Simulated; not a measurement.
# O2BiDySb6, PBE: a self-consistent calculation at fixed positions

Program: an electronic-structure code (development build), plane waves with its own PAW datasets. The cell is disordered. It was generated, and needn't be a real material.

## Input

Lengths are in Å, energies in eV and positions fractional. Keys for the starting density, mixing and convergence are left out.

```yaml
crystal:
  lattice:
    - [7.210097, -0.023773, 0.196698]
    - [1.003502, 6.618039, 0.092955]
    - [1.018757, -0.726583, 5.004608]
  atoms:
    - { symbol: O, position: [0.244318, 0.727462, 0.00667] }
    - { symbol: O, position: [0.302856, 0.48628, 0.263626] }
    - { symbol: Bi, position: [0.381683, 0.401154, 0.699848] }
    - { symbol: Dy, position: [0.629416, 0.657112, 0.267546] }
    - { symbol: Sb, position: [0.537715, 0.077101, 0.993676] }
    - { symbol: Sb, position: [0.134608, 0.201207, 0.2403] }
    - { symbol: Sb, position: [0.927777, 0.936752, 0.997191] }
    - { symbol: Sb, position: [0.281386, 0.988794, 0.645819] }
    - { symbol: Sb, position: [0.019426, 0.747577, 0.447279] }
    - { symbol: Sb, position: [0.836589, 0.416982, 0.681862] }
kpoints:
  mp_grid: { grid: [3, 3, 4], shift: [0.5, 0.0, 0.0] }
magnetization:
  spin_polarized: false
scf:
  occupations: { method: fermi_dirac }
  lower_state_search: "off"
hamiltonian:
  pseudopotentials: { kind: paw }
  xc: pbe
basis:
  ecutwfc: 420
```

## Result

- Free energy: -63035.1242 eV per cell, -6303.5124 eV per atom (its zero depends on the PAW datasets)
- Energy extrapolated to zero smearing: -63034.6751 eV per cell
- Valence electrons: 137
- k-points at the start of the run: 19
- Spin: not polarised

Electrons near each atom are the smooth valence density's integral over a sphere (radii in Å: O 0.95, Bi 1.40, Dy 1.40, Sb 1.40). The spheres may overlap, only waves up to 11 Å⁻¹ are summed, and the values aren't ionic charges.

| Atom | Electrons |
|---|---|
| O 1 | 5.46 |
| O 2 | 5.49 |
| Bi 3 | 12.71 |
| Dy 4 | 17.84 |
| Sb 5 | 13.15 |
| Sb 6 | 13.11 |
| Sb 7 | 13.19 |
| Sb 8 | 13.18 |
| Sb 9 | 13.06 |
| Sb 10 | 13.11 |

Long-wave Fourier components of the smooth valence density, as its integral over the cell times exp(-iG·r), in electrons:

| h k l | d, Å | Re | Im |
|---|---|---|---|
| 1 0 0 | 6.922 | 1.75 | -11.1 |
| 0 1 0 | 6.562 | 2.58 | 6.42 |
| 1 1 0 | 5.238 | -2.60 | -3.95 |
| 0 0 1 | 4.982 | 0.77 | -5.65 |
| 1 0 1 | 4.607 | -4.34 | 4.44 |
| 1 -1 0 | 4.396 | 19.0 | -15.9 |
| 0 1 -1 | 4.252 | 5.10 | -7.27 |
| 1 -1 1 | 3.785 | 17.5 | -10.9 |
| 1 1 1 | 3.756 | -3.34 | 21.4 |
| 0 1 1 | 3.734 | 34.4 | -1.22 |
| 1 0 -1 | 3.646 | -10.6 | 8.55 |
| 1 1 -1 | 3.480 | 9.00 | 6.67 |
| 2 0 0 | 3.461 | 0.89 | 1.53 |
| 2 1 0 | 3.308 | 20.8 | -1.08 |

This state isn't known to be the ground state.
